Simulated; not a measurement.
# Ir3Ga4Y4, a composed functional: a self-consistent calculation at fixed positions

Program: an electronic-structure code (development build), plane waves with its own PAW datasets. The cell is a crystal's, with a point defect. It was generated, and needn't be a real material.

## Input

Lengths are in Å, energies in eV and positions fractional. Keys for the starting density, mixing and convergence are left out.

```yaml
crystal:
  lattice:
    - [7.323249, -0.017508, -0.043291]
    - [-0.010922, 4.568649, 0.044561]
    - [-0.043334, 0.071502, 7.269388]
  atoms:
    - { symbol: Ir, position: [0.798999, 0.253713, 0.590252] }
    - { symbol: Ir, position: [0.697883, 0.745354, 0.120063] }
    - { symbol: Ir, position: [0.3119, 0.257003, 0.870344] }
    - { symbol: Ga, position: [0.16416, 0.19435, 0.538534] }
    - { symbol: Ga, position: [0.341299, 0.722913, 0.07268] }
    - { symbol: Ga, position: [0.680076, 0.275644, 0.905887] }
    - { symbol: Ga, position: [0.851837, 0.721815, 0.4597] }
    - { symbol: "Y", position: [0.054517, 0.31243, 0.192693] }
    - { symbol: "Y", position: [0.497482, 0.73896, 0.671493] }
    - { symbol: "Y", position: [0.530232, 0.23371, 0.320833] }
    - { symbol: "Y", position: [0.95624, 0.747427, 0.80436] }
kpoints:
  mp_grid: { grid: [3, 4, 3], shift: [0.5, 0.5, 0.5] }
magnetization:
  spin_polarized: false
scf:
  occupations: { method: fermi_dirac, width: 0.0765 }
  lower_state_search: "off"
hamiltonian:
  pseudopotentials: { kind: paw }
  xc:
    exchange: { pbe: { weight: 1.0, kappa: 1.085, mu: 0.1147 } }
    correlation: lda
basis:
  ecutwfc: 420
```

## Result

- Free energy: -65971.0260 eV per cell, -5997.3660 eV per atom (its zero depends on the PAW datasets)
- Energy extrapolated to zero smearing: -65970.9521 eV per cell
- Valence electrons: 147
- k-points at the start of the run: 18
- Spin: not polarised

Electrons near each atom are the smooth valence density's integral over a sphere (radii in Å: Ir 1.40, Ga 1.40, Y 1.40). The spheres may overlap, only waves up to 11 Å⁻¹ are summed, and the values aren't ionic charges.

| Atom | Electrons |
|---|---|
| Ir 1 | 16.16 |
| Ir 2 | 15.91 |
| Ir 3 | 15.90 |
| Ga 4 | 12.09 |
| Ga 5 | 12.07 |
| Ga 6 | 12.20 |
| Ga 7 | 12.38 |
| Y 8 | 8.86 |
| Y 9 | 8.89 |
| Y 10 | 8.96 |
| Y 11 | 8.96 |

Long-wave Fourier components of the smooth valence density, as its integral over the cell times exp(-iG·r), in electrons:

| h k l | d, Å | Re | Im |
|---|---|---|---|
| 1 0 0 | 7.323 | -5.18 | 16.3 |
| 0 0 1 | 7.268 | 4.28 | 10.1 |
| 1 0 -1 | 5.189 | -22.6 | -12.4 |
| 1 0 1 | 5.128 | -16.6 | -9.29 |
| 0 1 0 | 4.568 | -5.90 | -12.4 |
| 0 1 1 | 3.902 | 8.76 | 13.2 |
| 1 -1 0 | 3.884 | 12.5 | -1.10 |
| 1 1 0 | 3.868 | -12.8 | -6.18 |
| 0 1 -1 | 3.834 | -20.8 | 8.85 |
| 2 0 0 | 3.661 | -23.1 | 7.17 |
| 0 0 2 | 3.634 | 15.1 | -9.66 |
| 1 -1 -1 | 3.458 | -11.4 | 6.00 |
| 1 1 1 | 3.429 | 0.70 | 15.6 |
| 1 1 -1 | 3.400 | 7.50 | -3.56 |

This state isn't known to be the ground state.
